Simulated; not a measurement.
# Sr2Ni2O4, r2SCAN: a self-consistent calculation at fixed positions

Program: an electronic-structure code (development build), plane waves with its own PAW datasets. The cell is strained, with displaced atoms. It was generated, and needn't be a real material.

## Input

Lengths are in Å, energies in eV and positions fractional. Keys for the starting density, mixing and convergence are left out.

```yaml
crystal:
  lattice:
    - [3.563922, -0.007249, 0.001841]
    - [1.798523, -8.101306, -0.003089]
    - [-0.002013, -0.001919, -3.888065]
  atoms:
    - { symbol: Sr, position: [0.348095, 0.323477, 0.751093] }
    - { symbol: Sr, position: [0.659509, 0.656398, 0.242526] }
    - { symbol: Ni, position: [0.087717, 0.881571, 0.741828] }
    - { symbol: Ni, position: [0.935052, 0.122649, 0.2696] }
    - { symbol: O, position: [0.952523, 0.114462, 0.75469] }
    - { symbol: O, position: [0.062171, 0.886154, 0.238103] }
    - { symbol: O, position: [0.20167, 0.641633, 0.751736] }
    - { symbol: O, position: [0.825294, 0.359328, 0.246893] }
kpoints:
  mp_grid: { grid: [5, 3, 5], shift: [0.5, 0.0, 0.0] }
magnetization:
  spin_polarized: false
scf:
  occupations: { method: methfessel_paxton, width: 0.0116 }
  lower_state_search: "off"
hamiltonian:
  pseudopotentials: { kind: paw }
  xc: r2scan
basis:
  ecutwfc: 500
```

## Result

- Free energy: -21080.6030 eV per cell, -2635.0754 eV per atom (its zero depends on the PAW datasets)
- Energy extrapolated to zero smearing: -21080.6031 eV per cell
- Valence electrons: 80
- k-points at the start of the run: 38
- Spin: not polarised

Electrons near each atom are the smooth valence density's integral over a sphere (radii in Å: Sr 1.40, Ni 1.38, O 0.95). The spheres may overlap, only waves up to 11 Å⁻¹ are summed, and the values aren't ionic charges.

| Atom | Electrons |
|---|---|
| Sr 1 | 8.15 |
| Sr 2 | 8.13 |
| Ni 3 | 18.11 |
| Ni 4 | 18.15 |
| O 5 | 5.74 |
| O 6 | 5.70 |
| O 7 | 5.66 |
| O 8 | 5.68 |

Long-wave Fourier components of the smooth valence density, as its integral over the cell times exp(-iG·r), in electrons:

| h k l | d, Å | Re | Im |
|---|---|---|---|
| 0 1 0 | 8.098 | 17.6 | -0.86 |
| 0 2 0 | 4.049 | -5.22 | -0.84 |
| 0 0 1 | 3.888 | -1.60 | 0.11 |
| 0 1 1 | 3.506 | -13.2 | 1.98 |
| 0 1 -1 | 3.504 | 9.82 | 0.10 |
| 1 1 0 | 3.484 | 36.4 | -3.38 |
| 1 0 0 | 3.478 | 32.1 | -2.40 |
| 1 2 0 | 2.980 | 18.0 | 0.19 |
| 1 -1 0 | 2.969 | 13.6 | -0.77 |
| 0 2 1 | 2.806 | -16.5 | 0.70 |
| 0 2 -1 | 2.803 | 16.2 | 1.35 |
| 0 3 0 | 2.699 | -5.63 | 2.16 |
| 1 1 -1 | 2.596 | 16.2 | -0.59 |
| 1 0 -1 | 2.594 | -24.3 | 1.21 |

This state isn't known to be the ground state.
